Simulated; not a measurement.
# Ni2Ta4, PBE +U with spin-orbit coupling: a self-consistent calculation at fixed positions

Program: an electronic-structure code (development build), plane waves with its own PAW datasets. The cell is a known structure type with other elements put in, at an estimated volume. It was generated, and needn't be a real material.

## Input

Lengths are in Å, energies in eV and positions fractional. Keys for the starting density, mixing and convergence are left out.

```yaml
crystal:
  lattice:
    - [0.0, 0.0, 4.948135]
    - [3.045159, -3.045159, 2.474068]
    - [3.045159, 3.045159, -2.474068]
  atoms:
    - { symbol: Ni, position: [0.25, 0.0, 0.0], spin: 2, spin_axis: [0.61313, 0.61313, -0.49814] }
    - { symbol: Ni, position: [0.75, 0.0, 0.0], spin: 2, spin_axis: [0.61313, 0.61313, -0.49814] }
    - { symbol: Ta, position: [0.6602, 0.5, 0.8204] }
    - { symbol: Ta, position: [0.1602, 0.1796, 0.5] }
    - { symbol: Ta, position: [0.3398, 0.5, 0.1796] }
    - { symbol: Ta, position: [0.8398, 0.8204, 0.5] }
kpoints:
  mp_grid: { grid: [5, 4, 4], shift: [0.0, 0.0, 0.0] }
magnetization:
  noncollinear: true
  spin_orbit: true
scf:
  occupations: { method: fermi_dirac }
hamiltonian:
  pseudopotentials: { kind: paw_fr }
  xc: pbe
  hubbard:
    projectors: all-electron-ortho-atomic
    sites: [{ species: Ni, l: d, u_eff: 4.43 }]
basis:
  ecutwfc: 420
```

## Result

- Free energy: -51496.1129 eV per cell, -8582.6855 eV per atom (its zero depends on the PAW datasets)
- Energy extrapolated to zero smearing: -51496.0073 eV per cell
- Valence electrons: 88
- k-points at the start of the run: 42
- Spin: spinor wavefunctions, with every site's spin moment under 0.01 μB

Electrons near each atom are the smooth valence density's integral over a sphere (radii in Å: Ni 1.38, Ta 1.40). The spheres may overlap, only waves up to 11 Å⁻¹ are summed, and the values aren't ionic charges.

| Atom | Electrons |
|---|---|
| Ni 1 | 18.42 |
| Ni 2 | 18.42 |
| Ta 3 | 11.32 |
| Ta 4 | 11.32 |
| Ta 5 | 11.32 |
| Ta 6 | 11.32 |

Eigenvalues of the Hubbard occupation matrices (spin and orbital together):

- Ni 1 3d: 0.83 0.83 0.87 0.87 0.90 0.90 0.91 0.91 0.92 0.92
- Ni 2 3d: 0.83 0.83 0.87 0.87 0.90 0.90 0.91 0.91 0.92 0.92

Long-wave Fourier components of the smooth valence density, as its integral over the cell times exp(-iG·r), in electrons:

| h k l | d, Å | Re | Im |
|---|---|---|---|
| 0 1 0 | 4.306 | 20.8 | 0.00 |
| 0 0 1 | 4.306 | 20.8 | 0.00 |
| 0 1 1 | 3.045 | 16.1 | 0.00 |
| 0 1 -1 | 3.045 | 16.1 | 0.00 |
| 2 1 -1 | 2.474 | -4.60 | 0.00 |
| 1 0 -2 | 2.386 | 14.4 | 0.00 |
| 1 1 -2 | 2.386 | -14.4 | 0.00 |
| 1 -1 -1 | 2.386 | -14.4 | 0.00 |
| 1 2 -1 | 2.386 | 14.4 | 0.00 |
| 1 -1 0 | 2.386 | 14.4 | 0.00 |
| 1 2 0 | 2.386 | -14.4 | 0.00 |
| 1 0 1 | 2.386 | -14.4 | 0.00 |
| 1 1 1 | 2.386 | 14.4 | 0.00 |
| 0 2 0 | 2.153 | 25.2 | 0.00 |

This state isn't known to be the ground state.
